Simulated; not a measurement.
# O8Fe2Ge2, r2SCAN: a self-consistent calculation at fixed positions

Program: an electronic-structure code (development build), plane waves with its own PAW datasets. The cell is a known structure type with other elements put in, at an estimated volume. It was generated, and needn't be a real material.

## Input

Lengths are in Å, energies in eV and positions fractional. Keys for the starting density, mixing and convergence are left out.

```yaml
crystal:
  lattice:
    - [2.60740027, 3.87441807, 0.0]
    - [2.60740027, -3.87441807, 0.0]
    - [0.0, 0.0, -6.26451922]
  atoms:
    - { symbol: O, position: [0.2449, 0.7551, 0.9511] }
    - { symbol: O, position: [0.7551, 0.2449, 0.4511] }
    - { symbol: O, position: [0.7551, 0.2449, 0.0489] }
    - { symbol: O, position: [0.2449, 0.7551, 0.5489] }
    - { symbol: Fe, position: [0.0, 0.0, 0.0] }
    - { symbol: Fe, position: [0.0, 0.0, 0.5] }
    - { symbol: O, position: [0.7118, 0.7756, 0.75] }
    - { symbol: O, position: [0.2882, 0.2244, 0.25] }
    - { symbol: O, position: [0.7756, 0.7118, 0.25] }
    - { symbol: O, position: [0.2244, 0.2882, 0.75] }
    - { symbol: Ge, position: [0.351, 0.649, 0.75] }
    - { symbol: Ge, position: [0.649, 0.351, 0.25] }
kpoints:
  mp_grid: { grid: [4, 4, 3], shift: [0.5, 0.5, 0.0] }
magnetization:
  spin_polarized: false
scf:
  occupations: { method: cold, width: 0.0192 }
  lower_state_search: "off"
hamiltonian:
  pseudopotentials: { kind: paw }
  xc: r2scan
basis:
  ecutwfc: 500
```

## Result

- Free energy: -22109.6936 eV per cell, -1842.4745 eV per atom (its zero depends on the PAW datasets)
- Energy extrapolated to zero smearing: -22109.6935 eV per cell
- Valence electrons: 108
- k-points at the start of the run: 12
- Spin: not polarised

Electrons near each atom are the smooth valence density's integral over a sphere (radii in Å: O 0.95, Fe 1.40, Ge 1.40). The spheres may overlap, only waves up to 11 Å⁻¹ are summed, and the values aren't ionic charges.

| Atom | Electrons |
|---|---|
| O 1 | 5.98 |
| O 2 | 5.98 |
| O 3 | 5.98 |
| O 4 | 5.98 |
| Fe 5 | 15.93 |
| Fe 6 | 15.93 |
| O 7 | 5.92 |
| O 8 | 5.92 |
| O 9 | 5.92 |
| O 10 | 5.92 |
| Ge 11 | 18.71 |
| Ge 12 | 18.71 |

Long-wave Fourier components of the smooth valence density, as its integral over the cell times exp(-iG·r), in electrons:

| h k l | d, Å | Re | Im |
|---|---|---|---|
| 0 1 0 | 4.326 | 12.9 | 0.00 |
| 1 0 0 | 4.326 | 12.9 | 0.00 |
| 1 -1 0 | 3.874 | 17.1 | 0.00 |
| 0 1 1 | 3.560 | -22.6 | 0.00 |
| 0 1 -1 | 3.560 | 22.6 | 0.00 |
| 1 0 1 | 3.560 | 22.6 | 0.00 |
| 1 0 -1 | 3.560 | -22.6 | 0.00 |
| 1 -1 1 | 3.295 | -25.9 | 0.00 |
| 1 -1 -1 | 3.295 | 25.9 | 0.00 |
| 1 1 0 | 2.607 | 38.2 | 0.00 |
| 0 1 2 | 2.537 | 31.6 | 0.00 |
| 0 1 -2 | 2.537 | 31.6 | 0.00 |
| 1 0 2 | 2.537 | 31.6 | 0.00 |
| 1 0 -2 | 2.537 | 31.6 | 0.00 |

This state isn't known to be the ground state.
